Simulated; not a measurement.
# O4Nd2Li2, BLYP: a self-consistent calculation at fixed positions

Program: an electronic-structure code (development build), plane waves with its own PAW datasets. The cell is a known structure type with other elements put in, at an estimated volume. It was generated, and needn't be a real material.

## Input

Lengths are in Å, energies in eV and positions fractional. Keys for the starting density, mixing and convergence are left out.

```yaml
crystal:
  lattice:
    - [0.0, 4.38424831, 0.0]
    - [4.38424831, 0.0, 0.0]
    - [2.19212366, 2.19212366, -4.94757668]
  symmetry: { detect: false, time_reversal: true }
  atoms:
    - { symbol: O, position: [0.219, 0.219, 0.562] }
    - { symbol: O, position: [0.969, 0.469, 0.062] }
    - { symbol: O, position: [0.531, 0.031, 0.938] }
    - { symbol: O, position: [0.781, 0.781, 0.438] }
    - { symbol: Nd, position: [0.0, 0.0, 0.0], spin: 3.0 }
    - { symbol: Nd, position: [0.75, 0.25, 0.5], spin: 3.0 }
    - { symbol: Li, position: [0.5, 0.5, 0.0] }
    - { symbol: Li, position: [0.25, 0.75, 0.5] }
kpoints:
  mp_grid: { grid: [5, 5, 4], shift: [0.5, 0.5, 0.5] }
magnetization:
  spin_polarized: true
scf:
  occupations: { method: cold, width: 0.0149 }
  lower_state_search: "off"
hamiltonian:
  pseudopotentials: { kind: paw }
  xc: blyp
basis:
  ecutwfc: 420
```

## Result

- Free energy: -17399.6652 eV per cell, -2174.9582 eV per atom (its zero depends on the PAW datasets)
- Energy extrapolated to zero smearing: -17399.6652 eV per cell
- Valence electrons: 58
- k-points at the start of the run: 50
- Spin: collinear
- Total spin moment of the cell: about 6.0 μB

Electrons near each atom are the smooth valence density's integral over a sphere (radii in Å: O 0.95, Nd 1.40, Li 1.40). The spheres may overlap, only waves up to 11 Å⁻¹ are summed, and the values aren't ionic charges. The spin moments are the program's own, from other spheres that don't overlap.

| Atom | Electrons | Spin moment, μB |
|---|---|---|
| O 1 | 5.80 | -0.02 |
| O 2 | 5.80 | -0.02 |
| O 3 | 5.80 | -0.02 |
| O 4 | 5.80 | -0.02 |
| Nd 5 | 12.15 | 2.78 |
| Nd 6 | 12.15 | 2.78 |
| Li 7 | 2.86 | 0.00 |
| Li 8 | 2.86 | 0.00 |

Long-wave Fourier components of the smooth valence density, as the integral over the cell of the density times exp(-iG·r), in electrons:

| h k l | d, Å | Re | Im |
|---|---|---|---|
| 0 1 0 | 4.008 | 8.83 | -8.83 |
| 1 0 0 | 4.008 | 8.83 | 8.83 |
| 0 1 1 | 4.008 | 8.83 | 8.83 |
| 1 0 1 | 4.008 | 8.83 | -8.83 |
| 0 1 -1 | 2.636 | -0.78 | -0.78 |
| 1 0 -1 | 2.636 | -0.78 | 0.78 |
| 0 1 2 | 2.636 | -0.78 | 0.78 |
| 1 0 2 | 2.636 | -0.78 | -0.78 |
| 1 1 0 | 2.627 | -0.84 | 0.00 |
| 1 -1 1 | 2.627 | -0.85 | 0.00 |
| 1 -1 -1 | 2.627 | -0.84 | 0.00 |
| 1 1 2 | 2.627 | -0.84 | 0.00 |
| 0 0 2 | 2.474 | 24.8 | 0.00 |
| 0 2 1 | 2.192 | 25.0 | 0.00 |

This state isn't known to be the ground state. An open f shell has many self-consistent states, and a run often ends in a higher one.
